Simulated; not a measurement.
# La2V8Ru2, a composed functional: a self-consistent calculation at fixed positions

Program: an electronic-structure code (development build), plane waves with its own PAW datasets. The cell is a known structure type with other elements put in, then strained and with its atoms displaced. It was generated, and needn't be a real material.

## Input

Lengths are in Å, energies in eV and positions fractional. Keys for the starting density, mixing and convergence are left out.

```yaml
crystal:
  lattice:
    - [7.866909, -0.002673, -0.002514]
    - [-0.001417, 4.166336, -0.002579]
    - [-0.002293, -0.004437, 7.169352]
  atoms:
    - { symbol: La, position: [0.24329, 0.019415, 0.392414] }
    - { symbol: La, position: [0.749635, 0.004341, 0.603178] }
    - { symbol: V, position: [0.99917, 0.992446, 0.004675] }
    - { symbol: V, position: [0.50009, 0.986412, 0.00041] }
    - { symbol: V, position: [0.246058, 0.504223, 0.026807] }
    - { symbol: V, position: [0.753928, 0.514308, 0.978318] }
    - { symbol: Ru, position: [0.248848, 0.006985, 0.819297] }
    - { symbol: Ru, position: [0.74739, 0.030326, 0.188367] }
    - { symbol: V, position: [0.064153, 0.488723, 0.708165] }
    - { symbol: V, position: [0.444231, 0.503571, 0.707493] }
    - { symbol: V, position: [0.55667, 0.500429, 0.296169] }
    - { symbol: V, position: [0.940598, 0.49665, 0.288269] }
kpoints:
  mp_grid: { grid: [3, 4, 3], shift: [0.5, 0.5, 0.0] }
magnetization:
  spin_polarized: false
scf:
  occupations: { method: fermi_dirac, width: 0.0352 }
  lower_state_search: "off"
hamiltonian:
  pseudopotentials: { kind: paw }
  xc: { exchange: r2scan, correlation: pbe }
basis:
  ecutwfc: 500
```

## Result

- Free energy: -47634.9153 eV per cell, -3969.5763 eV per atom (its zero depends on the PAW datasets)
- Energy extrapolated to zero smearing: -47634.8683 eV per cell
- Valence electrons: 158
- k-points at the start of the run: 18
- Spin: not polarised

Electrons near each atom are the smooth valence density's integral over a sphere (radii in Å: La 1.40, V 1.40, Ru 1.40). The spheres may overlap, only waves up to 11 Å⁻¹ are summed, and the values aren't ionic charges.

| Atom | Electrons |
|---|---|
| La 1 | 8.25 |
| La 2 | 8.25 |
| V 3 | 12.31 |
| V 4 | 12.29 |
| V 5 | 12.13 |
| V 6 | 12.13 |
| Ru 7 | 15.52 |
| Ru 8 | 15.54 |
| V 9 | 11.96 |
| V 10 | 11.92 |
| V 11 | 11.94 |
| V 12 | 12.00 |

Long-wave Fourier components of the smooth valence density, as its integral over the cell times exp(-iG·r), in electrons:

| h k l | d, Å | Re | Im |
|---|---|---|---|
| 1 0 0 | 7.867 | 0.52 | -0.19 |
| 0 0 1 | 7.169 | 32.3 | -1.23 |
| 1 0 -1 | 5.301 | -26.5 | -0.05 |
| 1 0 1 | 5.297 | 28.3 | -1.04 |
| 0 1 0 | 4.166 | -3.88 | -1.90 |
| 2 0 0 | 3.933 | -6.32 | -1.50 |
| 1 -1 0 | 3.683 | -0.50 | 1.50 |
| 1 1 0 | 3.681 | 0.35 | -1.23 |
| 0 1 -1 | 3.604 | 12.3 | 2.22 |
| 0 1 1 | 3.600 | 9.01 | 2.01 |
| 0 0 2 | 3.585 | -8.29 | -0.38 |
| 2 0 -1 | 3.450 | -7.99 | 0.62 |
| 2 0 1 | 3.448 | -7.13 | 0.61 |
| 1 -1 1 | 3.277 | 1.65 | 1.73 |

This state isn't known to be the ground state.
